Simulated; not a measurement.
# K2Gd2O4, a composed functional: a self-consistent calculation at fixed positions

Program: an electronic-structure code (development build), plane waves with its own PAW datasets. The cell is a crystal's, with a point defect. It was generated, and needn't be a real material.

## Input

Lengths are in Å, energies in eV and positions fractional. Keys for the starting density, mixing and convergence are left out.

```yaml
crystal:
  lattice:
    - [5.50261, 3.084693, 0.048525]
    - [-1.8666, 3.140805, 0.014734]
    - [1.863059, 1.07395, 6.089714]
  atoms:
    - { symbol: K, position: [0.006137, 0.982136, 0.016561] }
    - { symbol: Gd, position: [0.478288, 0.511516, 0.972843] }
    - { symbol: O, position: [0.271785, 0.478226, 0.673709] }
    - { symbol: O, position: [0.77045, 0.019427, 0.681716] }
    - { symbol: O, position: [0.232634, 0.003127, 0.302832] }
    - { symbol: O, position: [0.750212, 0.47139, 0.306064] }
    - { symbol: K, position: [0.02374, 0.505363, 0.505992] }
    - { symbol: Gd, position: [0.486324, 0.995919, 0.493547] }
kpoints:
  mp_grid: { grid: [3, 5, 3], shift: [0.5, 0.0, 0.5] }
magnetization:
  spin_polarized: false
scf:
  occupations: { method: fermi_dirac }
  lower_state_search: standard
hamiltonian:
  pseudopotentials: { kind: paw }
  xc: { exchange: r2scan, correlation: pbesol }
basis:
  ecutwfc: 500
```

## Result

- Free energy: -24076.0371 eV per cell, -3009.5046 eV per atom (its zero depends on the PAW datasets)
- Energy extrapolated to zero smearing: -24075.9123 eV per cell
- Valence electrons: 78
- k-points at the start of the run: 23
- Spin: not polarised

Electrons near each atom are the smooth valence density's integral over a sphere (radii in Å: K 1.40, Gd 1.40, O 0.95). The spheres may overlap, only waves up to 11 Å⁻¹ are summed, and the values aren't ionic charges.

| Atom | Electrons |
|---|---|
| K 1 | 7.90 |
| Gd 2 | 15.64 |
| O 3 | 5.68 |
| O 4 | 5.54 |
| O 5 | 5.61 |
| O 6 | 5.57 |
| K 7 | 8.22 |
| Gd 8 | 15.73 |

Long-wave Fourier components of the smooth valence density, as the integral over the cell of the density times exp(-iG·r), in electrons:

| h k l | d, Å | Re | Im |
|---|---|---|---|
| 0 0 1 | 6.073 | -9.47 | 0.93 |
| 1 0 0 | 5.930 | -14.4 | -4.64 |
| 1 0 1 | 5.223 | 0.17 | -2.72 |
| 1 0 -1 | 3.665 | -0.10 | 2.70 |
| 0 1 0 | 3.652 | -0.10 | -0.31 |
| 1 0 2 | 3.177 | -11.0 | -9.22 |
| 1 -1 0 | 3.147 | 0.87 | 1.36 |
| 0 1 1 | 3.142 | -10.5 | -1.32 |
| 0 1 -1 | 3.118 | -10.8 | 4.77 |
| 2 0 1 | 3.115 | 3.47 | 3.09 |
| 1 1 0 | 3.074 | 2.58 | 0.80 |
| 0 0 2 | 3.036 | 17.7 | 1.53 |
| 1 -1 1 | 3.016 | 13.0 | 3.38 |
| 1 1 1 | 2.971 | 12.9 | 1.69 |

This state isn't known to be the ground state. Spin polarisation was switched off, and a magnetic state may lie much lower.
